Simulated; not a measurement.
# CsIO3, PBE: a self-consistent calculation at fixed positions

Program: an electronic-structure code (development build), plane waves with its own PAW datasets. The cell matches entry 1010900 of the Crystallography Open Database, at 1.008 times its volume per atom.

## Input

Lengths are in Å, energies in eV and positions fractional. Keys for the starting density, mixing and convergence are left out.

```yaml
crystal:
  lattice:
    - [4.674129, 0.0, 0.0]
    - [0.0, 4.674129, 0.0]
    - [0.0, 0.0, 4.674129]
  atoms:
    - { symbol: Cs, position: [0.0, 0.0, 0.0] }
    - { symbol: I, position: [0.5, 0.5, 0.5] }
    - { symbol: O, position: [0.0, 0.0, 0.5] }
    - { symbol: O, position: [0.5, 0.0, 0.0] }
    - { symbol: O, position: [0.0, 0.5, 0.0] }
kpoints:
  mp_grid: { grid: [4, 4, 4], shift: [0.5, 0.5, 0.5] }
magnetization:
  spin_polarized: false
scf:
  occupations: { method: fermi_dirac }
  lower_state_search: "off"
hamiltonian:
  pseudopotentials: { kind: paw }
  xc: pbe
basis:
  ecutwfc: 420
```

## Result

- Free energy: -14873.8071 eV per cell, -2974.7614 eV per atom (its zero depends on the PAW datasets)
- Energy extrapolated to zero smearing: -14873.6966 eV per cell
- Valence electrons: 44
- k-points at the start of the run: 4
- Spin: not polarised

Electrons near each atom are the smooth valence density's integral over a sphere (radii in Å: Cs 1.40, I 1.40, O 0.95). The spheres may overlap, only waves up to 11 Å⁻¹ are summed, and the values aren't ionic charges.

| Atom | Electrons |
|---|---|
| Cs 1 | 6.72 |
| I 2 | 14.71 |
| O 3 | 5.35 |
| O 4 | 5.35 |
| O 5 | 5.35 |

Long-wave Fourier components of the smooth valence density, as its integral over the cell times exp(-iG·r), in electrons:

| h k l | d, Å | Re | Im |
|---|---|---|---|
| 0 0 1 | 4.674 | -2.51 | 0.00 |
| 0 1 0 | 4.674 | -2.51 | 0.00 |
| 1 0 0 | 4.674 | -2.51 | 0.00 |
| 0 1 1 | 3.305 | 9.52 | 0.00 |
| 0 1 -1 | 3.305 | 9.52 | 0.00 |
| 1 0 1 | 3.305 | 9.52 | 0.00 |
| 1 0 -1 | 3.305 | 9.52 | 0.00 |
| 1 1 0 | 3.305 | 9.52 | 0.00 |
| 1 -1 0 | 3.305 | 9.52 | 0.00 |
| 1 1 1 | 2.699 | -19.0 | 0.00 |
| 1 1 -1 | 2.699 | -19.0 | 0.00 |
| 1 -1 1 | 2.699 | -19.0 | 0.00 |
| 1 -1 -1 | 2.699 | -19.0 | 0.00 |
| 0 0 2 | 2.337 | 19.8 | 0.00 |

This state isn't known to be the ground state.
